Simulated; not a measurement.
# V2Fe4O8, revPBE: a self-consistent calculation at fixed positions

Program: an electronic-structure code (development build), plane waves with its own PAW datasets. The cell is a known structure type with other elements put in, at an estimated volume. It was generated, and needn't be a real material.

## Input

Lengths are in Å, energies in eV and positions fractional. Keys for the starting density, mixing and convergence are left out.

```yaml
crystal:
  lattice:
    - [0.0, 4.14632266, 4.14632266]
    - [4.14632266, 0.0, 4.14632266]
    - [4.14632266, 4.14632266, 0.0]
  atoms:
    - { symbol: V, position: [0.125, 0.125, 0.125] }
    - { symbol: V, position: [0.875, 0.875, 0.875] }
    - { symbol: Fe, position: [0.5, 0.5, 0.5] }
    - { symbol: Fe, position: [0.0, 0.5, 0.5] }
    - { symbol: Fe, position: [0.5, 0.5, 0.0] }
    - { symbol: Fe, position: [0.5, 0.0, 0.5] }
    - { symbol: O, position: [0.2675, 0.2675, 0.2675] }
    - { symbol: O, position: [0.3025, 0.7325, 0.7325] }
    - { symbol: O, position: [0.2675, 0.2675, 0.6975] }
    - { symbol: O, position: [0.7325, 0.3025, 0.7325] }
    - { symbol: O, position: [0.6975, 0.2675, 0.2675] }
    - { symbol: O, position: [0.7325, 0.7325, 0.7325] }
    - { symbol: O, position: [0.2675, 0.6975, 0.2675] }
    - { symbol: O, position: [0.7325, 0.7325, 0.3025] }
kpoints:
  mp_grid: { grid: [4, 4, 4], shift: [0.0, 0.0, 0.0] }
magnetization:
  spin_polarized: false
scf:
  occupations: { method: fermi_dirac, width: 0.0566 }
  lower_state_search: "off"
hamiltonian:
  pseudopotentials: { kind: paw }
  xc: revpbe
basis:
  ecutwfc: 420
```

## Result

- Free energy: -28312.7609 eV per cell, -2022.3401 eV per atom (its zero depends on the PAW datasets)
- Energy extrapolated to zero smearing: -28312.6480 eV per cell
- Valence electrons: 138
- k-points at the start of the run: 8
- Spin: not polarised

Electrons near each atom are the smooth valence density's integral over a sphere (radii in Å: V 1.40, Fe 1.40, O 0.95). The spheres may overlap, only waves up to 11 Å⁻¹ are summed, and the values aren't ionic charges.

| Atom | Electrons |
|---|---|
| V 1 | 12.20 |
| V 2 | 12.20 |
| Fe 3 | 16.81 |
| Fe 4 | 16.81 |
| Fe 5 | 16.81 |
| Fe 6 | 16.81 |
| O 7 | 5.74 |
| O 8 | 5.74 |
| O 9 | 5.74 |
| O 10 | 5.74 |
| O 11 | 5.74 |
| O 12 | 5.74 |
| O 13 | 5.74 |
| O 14 | 5.74 |

Long-wave Fourier components of the smooth valence density, as its integral over the cell times exp(-iG·r), in electrons:

| h k l | d, Å | Re | Im |
|---|---|---|---|
| 0 0 1 | 4.788 | -19.7 | 0.00 |
| 0 1 0 | 4.788 | -19.7 | 0.00 |
| 1 0 0 | 4.788 | -19.7 | 0.00 |
| 1 1 1 | 4.788 | 19.7 | 0.00 |
| 0 1 -1 | 2.932 | 17.9 | 0.00 |
| 1 0 -1 | 2.932 | 17.9 | 0.00 |
| 1 1 2 | 2.932 | -17.9 | 0.00 |
| 1 2 1 | 2.932 | -17.9 | 0.00 |
| 1 -1 0 | 2.932 | 17.9 | 0.00 |
| 2 1 1 | 2.932 | -17.9 | 0.00 |
| 0 1 2 | 2.500 | -28.9 | 0.00 |
| 0 2 1 | 2.500 | -28.9 | 0.00 |
| 1 0 2 | 2.500 | -28.9 | 0.00 |
| 1 1 -1 | 2.500 | 28.9 | 0.00 |

This state isn't known to be the ground state.
